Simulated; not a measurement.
# Ru4Yb2, r2SCAN: a self-consistent calculation at fixed positions

Program: an electronic-structure code (development build), plane waves with its own PAW datasets. The cell is a known structure type with other elements put in, then strained and with its atoms displaced. It was generated, and needn't be a real material.

## Input

Lengths are in Å, energies in eV and positions fractional. Keys for the starting density, mixing and convergence are left out.

```yaml
crystal:
  lattice:
    - [-0.092184, 3.769888, 3.803399]
    - [3.820578, -0.054743, 3.765958]
    - [3.714419, 3.626289, 0.051415]
  atoms:
    - { symbol: Ru, position: [0.638632, 0.644912, 0.582558] }
    - { symbol: Ru, position: [0.16726, 0.599801, 0.662533] }
    - { symbol: Ru, position: [0.637218, 0.602889, 0.138162] }
    - { symbol: Ru, position: [0.660411, 0.154764, 0.587817] }
    - { symbol: Yb, position: [0.973011, 0.023417, 0.981008] }
    - { symbol: Yb, position: [0.279134, 0.193468, 0.254176] }
kpoints:
  mp_grid: { grid: [4, 4, 4], shift: [0.5, 0.5, 0.0] }
magnetization:
  spin_polarized: false
scf:
  occupations: { method: gaussian, width: 0.244 }
  lower_state_search: standard
hamiltonian:
  pseudopotentials: { kind: paw }
  xc: r2scan
basis:
  ecutwfc: 500
```

## Result

- Free energy: -51174.2721 eV per cell, -8529.0454 eV per atom (its zero depends on the PAW datasets)
- Energy extrapolated to zero smearing: -51174.0871 eV per cell
- Valence electrons: 112
- k-points at the start of the run: 32
- Spin: not polarised

Electrons near each atom are the smooth valence density's integral over a sphere (radii in Å: Ru 1.40, Yb 1.40). The spheres may overlap, only waves up to 11 Å⁻¹ are summed, and the values aren't ionic charges.

| Atom | Electrons |
|---|---|
| Ru 1 | 15.36 |
| Ru 2 | 15.27 |
| Ru 3 | 15.38 |
| Ru 4 | 15.38 |
| Yb 5 | 22.17 |
| Yb 6 | 22.20 |

Long-wave Fourier components of the smooth valence density, as its integral over the cell times exp(-iG·r), in electrons:

| h k l | d, Å | Re | Im |
|---|---|---|---|
| 1 0 0 | 4.453 | -0.87 | 2.80 |
| 0 1 0 | 4.393 | 5.55 | -6.89 |
| 1 1 1 | 4.310 | -5.59 | 10.4 |
| 0 0 1 | 4.231 | -0.88 | -3.43 |
| 0 1 1 | 3.810 | 0.54 | -6.42 |
| 1 1 0 | 3.758 | 4.39 | -3.43 |
| 1 0 1 | 3.721 | 9.15 | 7.70 |
| 1 -1 0 | 2.735 | 28.4 | -0.69 |
| 1 2 1 | 2.682 | 28.9 | 10.4 |
| 2 1 1 | 2.676 | 30.4 | 5.12 |
| 1 0 -1 | 2.669 | 28.7 | -8.13 |
| 0 1 -1 | 2.613 | 27.9 | 3.23 |
| 1 1 2 | 2.594 | 28.2 | -0.18 |
| 1 -1 -1 | 2.326 | 32.0 | 22.8 |

This state isn't known to be the ground state.
